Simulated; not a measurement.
# UCO5, r2SCAN with spin-orbit coupling: a self-consistent calculation at fixed positions

Program: an electronic-structure code (development build), plane waves with its own PAW datasets. The cell matches entry 9004535 of the Crystallography Open Database, at 1.000 times its volume per atom.

## Input

Lengths are in Å, energies in eV and positions fractional. Keys for the starting density, mixing and convergence are left out.

```yaml
crystal:
  lattice:
    - [-2.42, 4.6365, 2.149]
    - [2.42, -4.6365, 2.149]
    - [2.42, 4.6365, -2.149]
  atoms:
    - { symbol: U, position: [0.0, 0.0, 0.0] }
    - { symbol: C, position: [0.3864, 0.8864, 0.5] }
    - { symbol: O, position: [0.8071, 0.9951, 0.812] }
    - { symbol: O, position: [0.1831, 0.9951, 0.188] }
    - { symbol: O, position: [0.5066, 0.7704, 0.2638] }
    - { symbol: O, position: [0.5066, 0.2428, 0.7362] }
    - { symbol: O, position: [0.0795, 0.5795, 0.5] }
kpoints:
  mp_grid: { grid: [5, 6, 4], shift: [0.0, 0.5, 0.5] }
magnetization:
  noncollinear: true
  spin_orbit: true
scf:
  occupations: { method: methfessel_paxton, width: 0.021 }
hamiltonian:
  pseudopotentials: { kind: paw_fr }
  xc: r2scan
basis:
  ecutwfc: 500
```

## Result

- Free energy: -17168.3666 eV per cell, -2452.6238 eV per atom (its zero depends on the PAW datasets)
- Energy extrapolated to zero smearing: -17168.3666 eV per cell
- Valence electrons: 48
- k-points at the start of the run: 60
- Spin: spinor wavefunctions, with every site's spin moment under 0.01 μB

Electrons near each atom are the smooth valence density's integral over a sphere (radii in Å: U 1.40, C 1.06, O 0.95). The spheres may overlap, only waves up to 11 Å⁻¹ are summed, and the values aren't ionic charges.

| Atom | Electrons |
|---|---|
| U 1 | 12.18 |
| C 2 | 6.09 |
| O 3 | 5.91 |
| O 4 | 5.91 |
| O 5 | 6.04 |
| O 6 | 6.04 |
| O 7 | 5.97 |

Long-wave Fourier components of the smooth valence density, as the integral over the cell of the density times exp(-iG·r), in electrons:

| h k l | d, Å | Re | Im |
|---|---|---|---|
| 1 -1 1 | 4.636 | 20.0 | 0.00 |
| 0 0 1 | 4.291 | 3.48 | 0.00 |
| 1 -1 0 | 4.291 | 3.48 | 0.00 |
| 0 1 -1 | 3.900 | 3.93 | -3.55 |
| 1 0 0 | 3.900 | 3.93 | -3.55 |
| 0 1 0 | 3.214 | 13.6 | 3.82 |
| 1 0 -1 | 3.214 | 13.6 | 3.82 |
| 0 1 -2 | 2.641 | -3.10 | 2.84 |
| 1 0 1 | 2.641 | -3.10 | 2.84 |
| 1 -2 1 | 2.641 | -3.10 | -2.84 |
| 2 -1 0 | 2.641 | -3.10 | 2.84 |
| 1 -1 2 | 2.605 | -9.80 | 0.00 |
| 2 -2 1 | 2.605 | -9.80 | 0.00 |
| 1 -2 2 | 2.509 | -9.06 | 2.87 |

This state isn't known to be the ground state. An open f shell has many self-consistent states, and a run often ends in a higher one.
